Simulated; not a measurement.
# Zn2Te2N4H8, PBE: a self-consistent calculation at fixed positions

Program: an electronic-structure code (development build), plane waves with its own PAW datasets. The cell comes from a database entry, at a slightly scaled volume.

## Input

Lengths are in Å, energies in eV and positions fractional. Keys for the starting density, mixing and convergence are left out.

```yaml
crystal:
  lattice:
    - [4.219979, 0.0, 0.0]
    - [0.0, 6.902067, 0.0]
    - [-1.132794, 0.0, 7.210824]
  atoms:
    - { symbol: Zn, position: [0.7668, 0.9555, 0.5505] }
    - { symbol: Zn, position: [0.2332, 0.4555, 0.4495] }
    - { symbol: Te, position: [0.78305, 0.3284, 0.62736] }
    - { symbol: Te, position: [0.21695, 0.8284, 0.37264] }
    - { symbol: "N", position: [0.831, 0.836, 0.8168] }
    - { symbol: "N", position: [0.169, 0.336, 0.1832] }
    - { symbol: H, position: [0.812, 0.689093, 0.805491] }
    - { symbol: H, position: [0.188, 0.189093, 0.194509] }
    - { symbol: H, position: [0.057964, 0.866337, 0.880531] }
    - { symbol: H, position: [0.942036, 0.366337, 0.119469] }
    - { symbol: "N", position: [0.606, 0.904, 0.9323] }
    - { symbol: "N", position: [0.394, 0.404, 0.0677] }
    - { symbol: H, position: [0.602, 0.0404, 0.9186] }
    - { symbol: H, position: [0.398, 0.5404, 0.0814] }
    - { symbol: H, position: [0.7532, 0.8815, 0.0581] }
    - { symbol: H, position: [0.2468, 0.3815, 0.9419] }
kpoints:
  mp_grid: { grid: [4, 3, 3], shift: [0.5, 0.0, 0.0] }
magnetization:
  spin_polarized: false
scf:
  occupations: { method: fermi_dirac }
  lower_state_search: "off"
hamiltonian:
  pseudopotentials: { kind: paw }
  xc: pbe
basis:
  ecutwfc: 420
```

## Result

- Free energy: -22263.4680 eV per cell, -1391.4667 eV per atom (its zero depends on the PAW datasets)
- Energy extrapolated to zero smearing: -22263.4680 eV per cell
- Valence electrons: 84
- k-points at the start of the run: 12
- Spin: not polarised

Electrons near each atom are the smooth valence density's integral over a sphere (radii in Å: Zn 1.40, Te 1.40, N 1.02, H 0.66). The spheres may overlap, only waves up to 11 Å⁻¹ are summed, and the values aren't ionic charges.

| Atom | Electrons |
|---|---|
| Zn 1 | 11.35 |
| Zn 2 | 11.35 |
| Te 3 | 14.25 |
| Te 4 | 14.25 |
| N 5 | 5.53 |
| N 6 | 5.53 |
| H 7 | 0.96 |
| H 8 | 0.96 |
| H 9 | 0.96 |
| H 10 | 0.96 |
| N 11 | 5.53 |
| N 12 | 5.53 |
| H 13 | 1.12 |
| H 14 | 1.12 |
| H 15 | 0.94 |
| H 16 | 0.94 |

Long-wave Fourier components of the smooth valence density, as its integral over the cell times exp(-iG·r), in electrons:

| h k l | d, Å | Re | Im |
|---|---|---|---|
| 0 0 1 | 7.211 | -23.9 | 0.00 |
| 0 1 1 | 4.986 | 4.23 | 4.89 |
| 0 1 -1 | 4.986 | -4.23 | -4.89 |
| 1 0 0 | 4.169 | 5.16 | 0.00 |
| 1 0 -1 | 3.879 | 21.6 | 0.00 |
| 0 0 2 | 3.605 | 15.0 | 0.00 |
| 1 1 0 | 3.568 | 4.00 | 15.7 |
| 1 -1 0 | 3.568 | -4.00 | 15.7 |
| 0 2 0 | 3.451 | 2.90 | 41.9 |
| 1 0 1 | 3.388 | -37.1 | 0.00 |
| 1 1 -1 | 3.382 | -13.0 | -2.45 |
| 1 -1 -1 | 3.382 | 13.0 | -2.45 |
| 0 1 2 | 3.196 | -22.9 | 7.43 |
| 0 1 -2 | 3.196 | 22.9 | -7.43 |

This state isn't known to be the ground state.
